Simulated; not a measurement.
# Ti2S4Li2, r2SCAN: a self-consistent calculation at fixed positions

Program: an electronic-structure code (development build), plane waves with its own PAW datasets. The cell is a known structure type with other elements put in, at an estimated volume. It was generated, and needn't be a real material.

## Input

Lengths are in Å, energies in eV and positions fractional. Keys for the starting density, mixing and convergence are left out.

```yaml
crystal:
  lattice:
    - [1.77840934, 3.08029901, 0.0]
    - [5.33522605, -3.08029901, 0.0]
    - [-1.77840835, 1.02676667, 5.96866376]
  atoms:
    - { symbol: Ti, position: [0.0, 0.0, 0.0] }
    - { symbol: Ti, position: [0.5, 0.5, 0.0] }
    - { symbol: S, position: [0.0, 0.25741, 0.77223] }
    - { symbol: S, position: [0.5, 0.75741, 0.77223] }
    - { symbol: S, position: [0.0, 0.74259, 0.22777] }
    - { symbol: S, position: [0.5, 0.24259, 0.22777] }
    - { symbol: Li, position: [0.0, 0.5, 0.5] }
    - { symbol: Li, position: [0.5, 0.0, 0.5] }
kpoints:
  mp_grid: { grid: [5, 3, 3], shift: [0.5, 0.0, 0.5] }
magnetization:
  spin_polarized: true
scf:
  occupations: { method: fermi_dirac }
hamiltonian:
  pseudopotentials: { kind: paw }
  xc: r2scan
basis:
  ecutwfc: 500
```

## Result

- Free energy: -9055.2523 eV per cell, -1131.9065 eV per atom (its zero depends on the PAW datasets)
- Energy extrapolated to zero smearing: -9055.2068 eV per cell
- Valence electrons: 54
- k-points at the start of the run: 15
- Spin: collinear
- Total spin moment of the cell: about 2.0 μB

Electrons near each atom are the smooth valence density's integral over a sphere (radii in Å: Ti 1.40, S 1.32, Li 1.40). The spheres may overlap, only waves up to 11 Å⁻¹ are summed, and the values aren't ionic charges. The spin moments are the program's own, from other spheres that don't overlap.

| Atom | Electrons | Spin moment, μB |
|---|---|---|
| Ti 1 | 10.97 | 0.74 |
| Ti 2 | 10.97 | 0.74 |
| S 3 | 5.52 | -0.01 |
| S 4 | 5.52 | -0.01 |
| S 5 | 5.52 | -0.01 |
| S 6 | 5.52 | -0.01 |
| Li 7 | 2.65 | 0.00 |
| Li 8 | 2.65 | 0.00 |

Long-wave Fourier components of the smooth valence density, as the integral over the cell of the density times exp(-iG·r), in electrons:

| h k l | d, Å | Re | Im |
|---|---|---|---|
| 0 0 1 | 5.969 | 18.3 | 0.00 |
| 1 -1 0 | 3.036 | 10.5 | 0.00 |
| 1 1 0 | 3.036 | 10.5 | 0.00 |
| 0 2 -1 | 3.036 | 10.5 | 0.00 |
| 0 0 2 | 2.984 | 7.84 | 0.00 |
| 1 -1 1 | 2.913 | 7.60 | 0.00 |
| 1 1 -1 | 2.913 | 7.60 | 0.00 |
| 0 2 0 | 2.913 | 7.60 | 0.00 |
| 1 -1 -1 | 2.538 | 23.2 | 0.00 |
| 1 1 1 | 2.538 | 23.2 | 0.00 |
| 0 2 -2 | 2.538 | 23.2 | 0.00 |
| 1 -1 2 | 2.335 | 6.88 | 0.00 |
| 1 1 -2 | 2.335 | 6.88 | 0.00 |
| 0 2 1 | 2.335 | 6.87 | 0.00 |

This state isn't known to be the ground state.
